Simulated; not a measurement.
# Ni4O8H4, PBEsol: a self-consistent calculation at fixed positions

Program: an electronic-structure code (development build), plane waves with its own PAW datasets. The cell is a known structure type with other elements put in, at an estimated volume. It was generated, and needn't be a real material.

## Input

Lengths are in Å, energies in eV and positions fractional. Keys for the starting density, mixing and convergence are left out.

```yaml
crystal:
  lattice:
    - [9.75376306, 0.0, 0.0]
    - [0.0, 2.96293155, 0.0]
    - [0.0, 0.0, 4.51118408]
  atoms:
    - { symbol: Ni, position: [0.8524, 0.25, 0.0516] }
    - { symbol: Ni, position: [0.6476, 0.75, 0.5516] }
    - { symbol: Ni, position: [0.3524, 0.25, 0.4484] }
    - { symbol: Ni, position: [0.1476, 0.75, 0.9484] }
    - { symbol: O, position: [0.2028, 0.25, 0.7069] }
    - { symbol: O, position: [0.2972, 0.75, 0.2069] }
    - { symbol: O, position: [0.7028, 0.25, 0.7931] }
    - { symbol: O, position: [0.7972, 0.75, 0.2931] }
    - { symbol: O, position: [0.0519, 0.25, 0.205] }
    - { symbol: O, position: [0.4481, 0.75, 0.705] }
    - { symbol: O, position: [0.5519, 0.25, 0.295] }
    - { symbol: O, position: [0.9481, 0.75, 0.795] }
    - { symbol: H, position: [0.082, 0.25, 0.409] }
    - { symbol: H, position: [0.418, 0.75, 0.909] }
    - { symbol: H, position: [0.582, 0.25, 0.091] }
    - { symbol: H, position: [0.918, 0.75, 0.591] }
kpoints:
  mp_grid: { grid: [2, 6, 4], shift: [0.0, 0.0, 0.0] }
magnetization:
  spin_polarized: false
scf:
  occupations: { method: fermi_dirac }
  lower_state_search: "off"
hamiltonian:
  pseudopotentials: { kind: paw }
  xc: pbesol
basis:
  ecutwfc: 420
```

## Result

- Free energy: -27762.3766 eV per cell, -1735.1485 eV per atom (its zero depends on the PAW datasets)
- Energy extrapolated to zero smearing: -27762.2227 eV per cell
- Valence electrons: 124
- k-points at the start of the run: 24
- Spin: not polarised

Electrons near each atom are the smooth valence density's integral over a sphere (radii in Å: Ni 1.38, O 0.95, H 0.66). The spheres may overlap, only waves up to 11 Å⁻¹ are summed, and the values aren't ionic charges.

| Atom | Electrons |
|---|---|
| Ni 1 | 18.17 |
| Ni 2 | 18.17 |
| Ni 3 | 18.17 |
| Ni 4 | 18.17 |
| O 5 | 5.60 |
| O 6 | 5.60 |
| O 7 | 5.60 |
| O 8 | 5.60 |
| O 9 | 5.80 |
| O 10 | 5.80 |
| O 11 | 5.80 |
| O 12 | 5.80 |
| H 13 | 1.06 |
| H 14 | 1.06 |
| H 15 | 1.06 |
| H 16 | 1.06 |

Long-wave Fourier components of the smooth valence density, as its integral over the cell times exp(-iG·r), in electrons:

| h k l | d, Å | Re | Im |
|---|---|---|---|
| 2 0 0 | 4.877 | -16.9 | 0.00 |
| 1 0 1 | 4.095 | 36.2 | 0.00 |
| 1 0 -1 | 4.095 | 36.2 | 0.00 |
| 2 0 1 | 3.312 | 15.2 | 0.00 |
| 2 0 -1 | 3.312 | -15.2 | 0.00 |
| 3 0 1 | 2.638 | -38.7 | 0.00 |
| 3 0 -1 | 2.638 | -38.7 | 0.00 |
| 2 1 0 | 2.532 | 27.6 | 0.00 |
| 2 -1 0 | 2.532 | -27.6 | 0.00 |
| 0 1 1 | 2.477 | -16.4 | 0.00 |
| 0 1 -1 | 2.477 | 16.4 | 0.00 |
| 4 0 0 | 2.438 | -31.8 | 0.00 |
| 1 1 1 | 2.400 | 39.2 | 0.00 |
| 1 1 -1 | 2.400 | 39.2 | 0.00 |

This state isn't known to be the ground state.
